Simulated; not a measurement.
# Pt6B2Pr2, PBE: a self-consistent calculation at fixed positions

Program: an electronic-structure code (development build), plane waves with its own PAW datasets. The cell matches entry 1511302 of the Crystallography Open Database, at 0.985 times its volume per atom.

## Input

Lengths are in Å, energies in eV and positions fractional. Keys for the starting density, mixing and convergence are left out.

```yaml
crystal:
  lattice:
    - [3.97469222, 0.0, 0.0]
    - [0.0, 3.97469222, 0.0]
    - [0.0, 0.0, 10.07054685]
  atoms:
    - { symbol: Pt, position: [0.0, 0.5, 0.25] }
    - { symbol: Pt, position: [0.0, 0.5, 0.75] }
    - { symbol: Pt, position: [0.5, 0.0, 0.25] }
    - { symbol: Pt, position: [0.5, 0.0, 0.75] }
    - { symbol: B, position: [0.5, 0.5, 0.3325] }
    - { symbol: B, position: [0.5, 0.5, 0.8325] }
    - { symbol: Pr, position: [0.0, 0.0, 0.0], spin: 2.0 }
    - { symbol: Pr, position: [0.0, 0.0, 0.5], spin: 2.0 }
    - { symbol: Pt, position: [0.5, 0.5, 0.0538] }
    - { symbol: Pt, position: [0.5, 0.5, 0.5538] }
kpoints:
  mp_grid: { grid: [5, 5, 2], shift: [0.0, 0.0, 0.0] }
magnetization:
  spin_polarized: true
scf:
  occupations: { method: fermi_dirac }
hamiltonian:
  pseudopotentials: { kind: paw }
  xc: pbe
basis:
  ecutwfc: 420
```

## Result

- Free energy: -89327.4229 eV per cell, -8932.7423 eV per atom (its zero depends on the PAW datasets)
- Energy extrapolated to zero smearing: -89327.2256 eV per cell
- Valence electrons: 140
- k-points at the start of the run: 26 (the crystal's symmetry wasn't imposed)
- Spin: collinear
- Total spin moment of the cell: about 3.9 μB

Electrons near each atom are the smooth valence density's integral over a sphere (radii in Å: Pt 1.40, B 1.15, Pr 1.40). The spheres may overlap, only waves up to 11 Å⁻¹ are summed, and the values aren't ionic charges. The spin moments are the program's own, from other spheres that don't overlap.

| Atom | Electrons | Spin moment, μB |
|---|---|---|
| Pt 1 | 17.22 | -0.02 |
| Pt 2 | 17.22 | -0.02 |
| Pt 3 | 17.23 | -0.01 |
| Pt 4 | 17.23 | -0.01 |
| B 5 | 3.15 | -0.01 |
| B 6 | 3.15 | -0.01 |
| Pr 7 | 10.56 | 1.91 |
| Pr 8 | 10.56 | 1.91 |
| Pt 9 | 17.24 | -0.04 |
| Pt 10 | 17.24 | -0.04 |

Long-wave Fourier components of the smooth valence density, as its integral over the cell times exp(-iG·r), in electrons:

| h k l | d, Å | Re | Im |
|---|---|---|---|
| 0 0 2 | 5.035 | -19.8 | -14.7 |
| 0 1 0 | 3.975 | -14.9 | 0.00 |
| 1 0 0 | 3.975 | -14.9 | 0.00 |
| 0 1 2 | 3.120 | -4.45 | 11.5 |
| 0 1 -2 | 3.120 | -4.45 | -11.5 |
| 1 0 2 | 3.120 | -4.45 | 11.5 |
| 1 0 -2 | 3.120 | -4.45 | -11.5 |
| 1 1 0 | 2.811 | -7.76 | 0.00 |
| 1 -1 0 | 2.811 | -7.76 | 0.00 |
| 0 0 4 | 2.518 | 47.3 | -19.4 |
| 1 1 2 | 2.454 | 55.4 | -9.29 |
| 1 1 -2 | 2.454 | 55.4 | 9.29 |
| 1 -1 2 | 2.454 | 55.4 | -9.29 |
| 1 -1 -2 | 2.454 | 55.4 | 9.29 |

This state isn't known to be the ground state. An open f shell has many self-consistent states, and a run often ends in a higher one.
